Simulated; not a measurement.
# Ca6F12CsSeAg5S2, PBEsol: a self-consistent calculation at fixed positions

Program: an electronic-structure code (development build), plane waves with its own PAW datasets. The cell is a stack of two films. It was generated, and needn't be a real material.

## Input

Lengths are in Å, energies in eV and positions fractional. Keys for the starting density, mixing and convergence are left out.

```yaml
crystal:
  lattice:
    - [3.961776, 0.106715, -0.122235]
    - [0.127696, 4.623602, 0.00925]
    - [-0.694855, 0.043941, 22.931055]
  atoms:
    - { symbol: Ca, position: [0.618709, 0.981645, 0.046432] }
    - { symbol: Ca, position: [0.09171, 0.486301, 0.13892] }
    - { symbol: Ca, position: [0.616503, 0.99072, 0.217491] }
    - { symbol: Ca, position: [0.127257, 0.465138, 0.308172] }
    - { symbol: Ca, position: [0.623068, 0.986032, 0.406409] }
    - { symbol: Ca, position: [0.120285, 0.449535, 0.485916] }
    - { symbol: F, position: [0.090331, 0.74893, 0.042456] }
    - { symbol: F, position: [0.602132, 0.226375, 0.134097] }
    - { symbol: F, position: [0.128601, 0.712163, 0.216575] }
    - { symbol: F, position: [0.592162, 0.229083, 0.310376] }
    - { symbol: F, position: [0.120729, 0.760503, 0.39901] }
    - { symbol: F, position: [0.665501, 0.254544, 0.49204] }
    - { symbol: F, position: [0.138986, 0.273801, 0.039447] }
    - { symbol: F, position: [0.592837, 0.702442, 0.134545] }
    - { symbol: F, position: [0.139383, 0.263755, 0.220983] }
    - { symbol: F, position: [0.566687, 0.719847, 0.320118] }
    - { symbol: F, position: [0.156624, 0.241821, 0.401576] }
    - { symbol: F, position: [0.609357, 0.737524, 0.493552] }
    - { symbol: Cs, position: [0.89647, 0.603343, 0.715672] }
    - { symbol: Se, position: [0.938274, 0.59178, 0.932305] }
    - { symbol: Ag, position: [0.385091, 0.089936, 0.930486] }
    - { symbol: Ag, position: [0.420479, 0.606018, 0.574666] }
    - { symbol: Ag, position: [0.874212, 0.091928, 0.591293] }
    - { symbol: Ag, position: [0.343309, 0.572836, 0.856146] }
    - { symbol: Ag, position: [0.912637, 0.096397, 0.851614] }
    - { symbol: S, position: [0.395254, 0.1087, 0.631621] }
    - { symbol: S, position: [0.368621, 0.101519, 0.79388] }
kpoints:
  mp_grid: { grid: [5, 4, 1], shift: [0.5, 0.5, 0.5] }
magnetization:
  spin_polarized: false
scf:
  occupations: { method: fermi_dirac }
  lower_state_search: "off"
hamiltonian:
  pseudopotentials: { kind: paw }
  xc: pbesol
basis:
  ecutwfc: 420
```

## Result

- Free energy: -70787.9103 eV per cell, -2621.7745 eV per atom (its zero depends on the PAW datasets)
- Energy extrapolated to zero smearing: -70787.8658 eV per cell
- Valence electrons: 276
- k-points at the start of the run: 10
- Spin: not polarised

Electrons near each atom are the smooth valence density's integral over a sphere (radii in Å: Ca 1.40, F 0.96, Cs 1.40, Se 1.40, Ag 1.40, S 1.32). The spheres may overlap, only waves up to 11 Å⁻¹ are summed, and the values aren't ionic charges.

| Atom | Electrons |
|---|---|
| Ca 1 | 8.61 |
| Ca 2 | 8.85 |
| Ca 3 | 8.61 |
| Ca 4 | 8.73 |
| Ca 5 | 8.70 |
| Ca 6 | 8.86 |
| F 7 | 6.72 |
| F 8 | 6.76 |
| F 9 | 6.77 |
| F 10 | 6.75 |
| F 11 | 6.74 |
| F 12 | 6.76 |
| F 13 | 6.69 |
| F 14 | 6.76 |
| F 15 | 6.78 |
| F 16 | 6.73 |
| F 17 | 6.77 |
| F 18 | 6.73 |
| Cs 19 | 6.70 |
| Se 20 | 14.92 |
| Ag 21 | 18.05 |
| Ag 22 | 18.14 |
| Ag 23 | 18.47 |
| Ag 24 | 18.16 |
| Ag 25 | 18.32 |
| S 26 | 5.61 |
| S 27 | 5.40 |

Long-wave Fourier components of the smooth valence density, as its integral over the cell times exp(-iG·r), in electrons:

| h k l | d, Å | Re | Im |
|---|---|---|---|
| 0 0 1 | 22.898 | 8.49 | -2.94 |
| 0 0 2 | 11.449 | 27.9 | 20.7 |
| 0 0 3 | 7.633 | -30.8 | 46.1 |
| 0 0 4 | 5.725 | -39.6 | -13.8 |
| 0 1 0 | 4.618 | 0.28 | -6.96 |
| 0 0 5 | 4.580 | 3.29 | -3.89 |
| 0 1 1 | 4.533 | 8.19 | 5.37 |
| 0 1 -1 | 4.522 | 3.61 | -6.34 |
| 0 1 2 | 4.293 | 5.50 | 4.46 |
| 0 1 -2 | 4.274 | -1.34 | 0.06 |
| 0 1 3 | 3.963 | 16.4 | 1.17 |
| 1 0 0 | 3.952 | -2.39 | -12.5 |
| 0 1 -3 | 3.940 | 7.69 | 3.95 |
| 1 0 -1 | 3.935 | 11.3 | -18.4 |

This state isn't known to be the ground state.
